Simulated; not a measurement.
# PSi, PBE: a self-consistent calculation at fixed positions

Program: an electronic-structure code (development build), plane waves with its own PAW datasets. The cell is a known structure type with other elements put in, then strained and with its atoms displaced. It was generated, and needn't be a real material.

## Input

Lengths are in Å, energies in eV and positions fractional. Keys for the starting density, mixing and convergence are left out.

```yaml
crystal:
  lattice:
    - [0.002646, 3.399287, 0.003656]
    - [3.401462, 0.002646, 0.005972]
    - [1.697352, 1.698088, -2.677848]
  atoms:
    - { symbol: P, position: [0.40727, 0.401709, 0.15896] }
    - { symbol: Si, position: [0.01237, 0.973031, 0.009285] }
kpoints:
  mp_grid: { grid: [6, 6, 7], shift: [0.5, 0.5, 0.5] }
magnetization:
  spin_polarized: false
scf:
  occupations: { method: gaussian, width: 0.0467 }
  lower_state_search: "off"
hamiltonian:
  pseudopotentials: { kind: paw }
  xc: pbe
basis:
  ecutwfc: 420
```

## Result

- Free energy: -1391.4966 eV per cell, -695.7483 eV per atom (its zero depends on the PAW datasets)
- Energy extrapolated to zero smearing: -1391.4962 eV per cell
- Valence electrons: 9
- k-points at the start of the run: 126
- Spin: not polarised

Electrons near each atom are the smooth valence density's integral over a sphere (radii in Å: P 1.39, Si 1.40). The spheres may overlap, only waves up to 11 Å⁻¹ are summed, and the values aren't ionic charges.

| Atom | Electrons |
|---|---|
| P 1 | 4.84 |
| Si 2 | 3.55 |

Long-wave Fourier components of the smooth valence density, as its integral over the cell times exp(-iG·r), in electrons:

| h k l | d, Å | Re | Im |
|---|---|---|---|
| 0 1 0 | 2.877 | -0.42 | -0.80 |
| 1 0 0 | 2.874 | -0.43 | -0.99 |
| 1 0 1 | 2.869 | -0.58 | 0.54 |
| 0 1 1 | 2.868 | -0.59 | 0.72 |
| 0 0 1 | 2.683 | 1.46 | -1.21 |
| 1 1 1 | 2.406 | 1.34 | 0.20 |
| 1 -1 0 | 2.403 | 1.34 | -0.13 |
| 1 1 0 | 1.795 | -0.11 | 0.01 |
| 1 -1 1 | 1.791 | -0.10 | 0.01 |
| 1 -1 -1 | 1.789 | -0.11 | 0.04 |
| 1 1 2 | 1.788 | -0.10 | -0.02 |
| 0 2 1 | 1.701 | -0.23 | -0.06 |
| 2 0 1 | 1.700 | -0.24 | 0.02 |
| 0 1 -1 | 1.585 | -0.23 | 0.16 |

This state isn't known to be the ground state.
